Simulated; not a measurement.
# Ga3Au, PBE: a self-consistent calculation at fixed positions

Program: an electronic-structure code (development build), plane waves with its own PAW datasets. The cell is a known structure type with other elements put in, at an estimated volume. It was generated, and needn't be a real material.

## Input

Lengths are in Å, energies in eV and positions fractional. Keys for the starting density, mixing and convergence are left out.

```yaml
crystal:
  lattice:
    - [4.101436, 0.0, 0.0]
    - [0.0, 4.101436, 0.0]
    - [0.0, 0.0, 4.101436]
  atoms:
    - { symbol: Ga, position: [0.0, 0.5, 0.5] }
    - { symbol: Ga, position: [0.5, 0.0, 0.5] }
    - { symbol: Ga, position: [0.5, 0.5, 0.0] }
    - { symbol: Au, position: [0.0, 0.0, 0.0] }
kpoints:
  mp_grid: { grid: [5, 5, 5], shift: [0.5, 0.5, 0.5] }
magnetization:
  spin_polarized: false
scf:
  occupations: { method: gaussian, width: 0.0196 }
  lower_state_search: "off"
hamiltonian:
  pseudopotentials: { kind: paw }
  xc: pbe
basis:
  ecutwfc: 420
```

## Result

- Free energy: -24498.3822 eV per cell, -6124.5955 eV per atom (its zero depends on the PAW datasets)
- Energy extrapolated to zero smearing: -24498.3809 eV per cell
- Valence electrons: 58
- k-points at the start of the run: 10
- Spin: not polarised

Electrons near each atom are the smooth valence density's integral over a sphere (radii in Å: Ga 1.40, Au 1.40). The spheres may overlap, only waves up to 11 Å⁻¹ are summed, and the values aren't ionic charges.

| Atom | Electrons |
|---|---|
| Ga 1 | 11.92 |
| Ga 2 | 11.92 |
| Ga 3 | 11.92 |
| Au 4 | 17.87 |

Long-wave Fourier components of the smooth valence density, as its integral over the cell times exp(-iG·r), in electrons:

| h k l | d, Å | Re | Im |
|---|---|---|---|
| 0 0 1 | 4.101 | 4.03 | 0.00 |
| 0 1 0 | 4.101 | 4.03 | 0.00 |
| 1 0 0 | 4.101 | 4.03 | 0.00 |
| 0 1 1 | 2.900 | 2.50 | 0.00 |
| 0 1 -1 | 2.900 | 2.50 | 0.00 |
| 1 0 1 | 2.900 | 2.50 | 0.00 |
| 1 0 -1 | 2.900 | 2.50 | 0.00 |
| 1 1 0 | 2.900 | 2.50 | 0.00 |
| 1 -1 0 | 2.900 | 2.50 | 0.00 |
| 1 1 1 | 2.368 | 32.5 | 0.00 |
| 1 1 -1 | 2.368 | 32.5 | 0.00 |
| 1 -1 1 | 2.368 | 32.5 | 0.00 |
| 1 -1 -1 | 2.368 | 32.5 | 0.00 |
| 0 0 2 | 2.051 | 28.5 | 0.00 |

This state isn't known to be the ground state.
